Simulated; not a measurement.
# ScCl6, PBE: a self-consistent calculation at fixed positions

Program: an electronic-structure code (development build), plane waves with its own PAW datasets. The system is an isolated atom, molecule or cluster in a periodic box.

## Input

Lengths are in Å, energies in eV and positions fractional. Keys for the starting density, mixing and convergence are left out.

```yaml
crystal:
  lattice:
    - [14.692052, 0.0, 0.0]
    - [0.0, 14.692052, 0.0]
    - [0.0, 0.0, 14.692052]
  atoms:
    - { symbol: Sc, position: [0.5, 0.5, 0.5] }
    - { symbol: Cl, position: [0.690198796, 0.5, 0.5] }
    - { symbol: Cl, position: [0.5, 0.690198796, 0.5] }
    - { symbol: Cl, position: [0.309801204, 0.5, 0.5] }
    - { symbol: Cl, position: [0.5, 0.309801204, 0.5] }
    - { symbol: Cl, position: [0.5, 0.5, 0.690198796] }
    - { symbol: Cl, position: [0.5, 0.5, 0.309801204] }
kpoints:
  mp_grid: { grid: [1, 1, 1], shift: [0.0, 0.0, 0.0] }
magnetization:
  spin_polarized: false
scf:
  occupations: { method: cold, width: 0.0417 }
  lower_state_search: "off"
hamiltonian:
  pseudopotentials: { kind: paw }
  xc: pbe
basis:
  ecutwfc: 420
```

## Result

- Free energy: -8615.5907 eV per cell, -1230.7987 eV per atom (its zero depends on the PAW datasets)
- Energy extrapolated to zero smearing: -8615.5770 eV per cell
- Valence electrons: 53
- k-points at the start of the run: 1
- Spin: not polarised

Electrons near each atom are the smooth valence density's integral over a sphere (radii in Å: Sc 1.40, Cl 1.28). The spheres may overlap, only waves up to 11 Å⁻¹ are summed, and the values aren't ionic charges.

| Atom | Electrons |
|---|---|
| Sc 1 | 9.03 |
| Cl 2 | 5.96 |
| Cl 3 | 5.96 |
| Cl 4 | 5.96 |
| Cl 5 | 5.96 |
| Cl 6 | 5.96 |
| Cl 7 | 5.96 |

Long-wave Fourier components of the smooth valence density, as its integral over the cell times exp(-iG·r), in electrons:

| h k l | d, Å | Re | Im |
|---|---|---|---|
| 0 0 1 | 14.692 | -42.7 | 0.00 |
| 0 1 0 | 14.692 | -42.7 | 0.00 |
| 1 0 0 | 14.692 | -42.7 | 0.00 |
| 0 1 1 | 10.389 | 33.0 | 0.00 |
| 0 1 -1 | 10.389 | 33.0 | 0.00 |
| 1 0 1 | 10.389 | 33.0 | 0.00 |
| 1 0 -1 | 10.389 | 33.0 | 0.00 |
| 1 1 0 | 10.389 | 33.0 | 0.00 |
| 1 -1 0 | 10.389 | 33.0 | 0.00 |
| 1 1 1 | 8.482 | -23.9 | 0.00 |
| 1 1 -1 | 8.482 | -23.9 | 0.00 |
| 1 -1 1 | 8.482 | -23.9 | 0.00 |
| 1 -1 -1 | 8.482 | -23.9 | 0.00 |
| 0 0 2 | 7.346 | 25.2 | 0.00 |

This state isn't known to be the ground state.
